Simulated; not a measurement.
# Tb2Ru2As2O2, r2SCAN: a self-consistent calculation at fixed positions

Program: an electronic-structure code (development build), plane waves with its own PAW datasets. The cell is strained, with displaced atoms. It was generated, and needn't be a real material.

## Input

Lengths are in Å, energies in eV and positions fractional. Keys for the starting density, mixing and convergence are left out.

```yaml
crystal:
  lattice:
    - [4.079402, 0.103273, 0.021925]
    - [0.103273, 3.857502, 0.105797]
    - [0.04396, 0.212126, 7.901819]
  atoms:
    - { symbol: Tb, position: [0.240158, 0.181534, 0.171395] }
    - { symbol: Tb, position: [0.789169, 0.73965, 0.866479] }
    - { symbol: Ru, position: [0.772771, 0.280408, 0.478279] }
    - { symbol: Ru, position: [0.2294, 0.709918, 0.501966] }
    - { symbol: As, position: [0.276114, 0.285282, 0.675007] }
    - { symbol: As, position: [0.75916, 0.762465, 0.33477] }
    - { symbol: O, position: [0.671066, 0.2337, 0.008797] }
    - { symbol: O, position: [0.238695, 0.797264, 0.019957] }
kpoints:
  mp_grid: { grid: [5, 5, 3], shift: [0.0, 0.0, 0.5] }
magnetization:
  spin_polarized: false
scf:
  occupations: { method: fermi_dirac, width: 0.0496 }
  lower_state_search: standard
hamiltonian:
  pseudopotentials: { kind: paw }
  xc: r2scan
basis:
  ecutwfc: 500
```

## Result

- Free energy: -42557.1133 eV per cell, -5319.6392 eV per atom (its zero depends on the PAW datasets)
- Energy extrapolated to zero smearing: -42557.1022 eV per cell
- Valence electrons: 112
- k-points at the start of the run: 38
- Spin: not polarised

Electrons near each atom are the smooth valence density's integral over a sphere (radii in Å: Tb 1.40, Ru 1.40, As 1.40, O 0.95). The spheres may overlap, only waves up to 11 Å⁻¹ are summed, and the values aren't ionic charges.

| Atom | Electrons |
|---|---|
| Tb 1 | 17.15 |
| Tb 2 | 16.83 |
| Ru 3 | 15.75 |
| Ru 4 | 15.81 |
| As 5 | 14.77 |
| As 6 | 15.08 |
| O 7 | 5.72 |
| O 8 | 5.79 |

Long-wave Fourier components of the smooth valence density, as its integral over the cell times exp(-iG·r), in electrons:

| h k l | d, Å | Re | Im |
|---|---|---|---|
| 0 0 1 | 7.893 | -11.5 | -4.87 |
| 1 0 0 | 4.075 | 4.18 | -0.92 |
| 0 0 2 | 3.946 | 11.8 | 4.01 |
| 0 1 0 | 3.849 | 0.05 | 1.06 |
| 1 0 1 | 3.634 | -2.31 | 0.58 |
| 1 0 -1 | 3.608 | -1.90 | 1.83 |
| 0 1 1 | 3.536 | 7.40 | -6.11 |
| 0 1 -1 | 3.389 | 11.3 | 10.2 |
| 1 1 0 | 2.873 | -14.2 | 3.71 |
| 1 0 2 | 2.848 | -38.9 | 9.48 |
| 0 1 2 | 2.833 | -36.1 | 2.21 |
| 1 0 -2 | 2.822 | 40.0 | 0.78 |
| 1 1 1 | 2.741 | -20.1 | -3.37 |
| 1 -1 0 | 2.729 | 13.5 | -8.91 |

This state isn't known to be the ground state.
